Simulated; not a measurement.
# Pd3LuB, PBE: a self-consistent calculation at fixed positions

Program: an electronic-structure code (development build), plane waves with its own PAW datasets. The cell is strained, with displaced atoms. It was generated, and needn't be a real material.

## Input

Lengths are in Å, energies in eV and positions fractional. Keys for the starting density, mixing and convergence are left out.

```yaml
crystal:
  lattice:
    - [3.960557, 0.101029, 0.000145]
    - [0.101029, 3.982425, -0.042135]
    - [0.000145, -0.042135, 4.013406]
  atoms:
    - { symbol: Pd, position: [0.01937, 0.48516, 0.555037] }
    - { symbol: Pd, position: [0.535833, 0.995716, 0.484175] }
    - { symbol: Pd, position: [0.519172, 0.474949, 0.996282] }
    - { symbol: Lu, position: [0.015007, 0.998029, 0.985959] }
    - { symbol: B, position: [0.476179, 0.476445, 0.445975] }
kpoints:
  mp_grid: { grid: [5, 5, 5], shift: [0.5, 0.0, 0.0] }
magnetization:
  spin_polarized: false
scf:
  occupations: { method: fermi_dirac }
  lower_state_search: "off"
hamiltonian:
  pseudopotentials: { kind: paw }
  xc: pbe
basis:
  ecutwfc: 420
```

## Result

- Free energy: -35807.1301 eV per cell, -7161.4260 eV per atom (its zero depends on the PAW datasets)
- Energy extrapolated to zero smearing: -35807.0859 eV per cell
- Valence electrons: 82
- k-points at the start of the run: 63
- Spin: not polarised

Electrons near each atom are the smooth valence density's integral over a sphere (radii in Å: Pd 1.40, Lu 1.40, B 1.15). The spheres may overlap, only waves up to 11 Å⁻¹ are summed, and the values aren't ionic charges.

| Atom | Electrons |
|---|---|
| Pd 1 | 18.05 |
| Pd 2 | 17.97 |
| Pd 3 | 18.06 |
| Lu 4 | 23.23 |
| B 5 | 4.13 |

Long-wave Fourier components of the smooth valence density, as its integral over the cell times exp(-iG·r), in electrons:

| h k l | d, Å | Re | Im |
|---|---|---|---|
| 0 0 1 | 4.013 | 4.86 | 4.76 |
| 0 1 0 | 3.978 | 4.17 | -3.16 |
| 1 0 0 | 3.957 | 4.22 | 0.92 |
| 1 1 0 | 2.879 | 6.91 | 2.03 |
| 0 1 -1 | 2.855 | 5.78 | 2.52 |
| 1 0 1 | 2.819 | 7.75 | 5.28 |
| 1 0 -1 | 2.816 | 6.24 | -7.68 |
| 0 1 1 | 2.796 | 6.39 | -3.82 |
| 1 -1 0 | 2.737 | 6.73 | 0.34 |
| 1 1 -1 | 2.356 | 40.1 | -2.13 |
| 1 1 1 | 2.323 | 40.1 | -4.15 |
| 1 -1 1 | 2.277 | 38.1 | -8.83 |
| 1 -1 -1 | 2.245 | 38.0 | -6.84 |
| 0 0 2 | 2.006 | 33.1 | -0.35 |

This state isn't known to be the ground state.
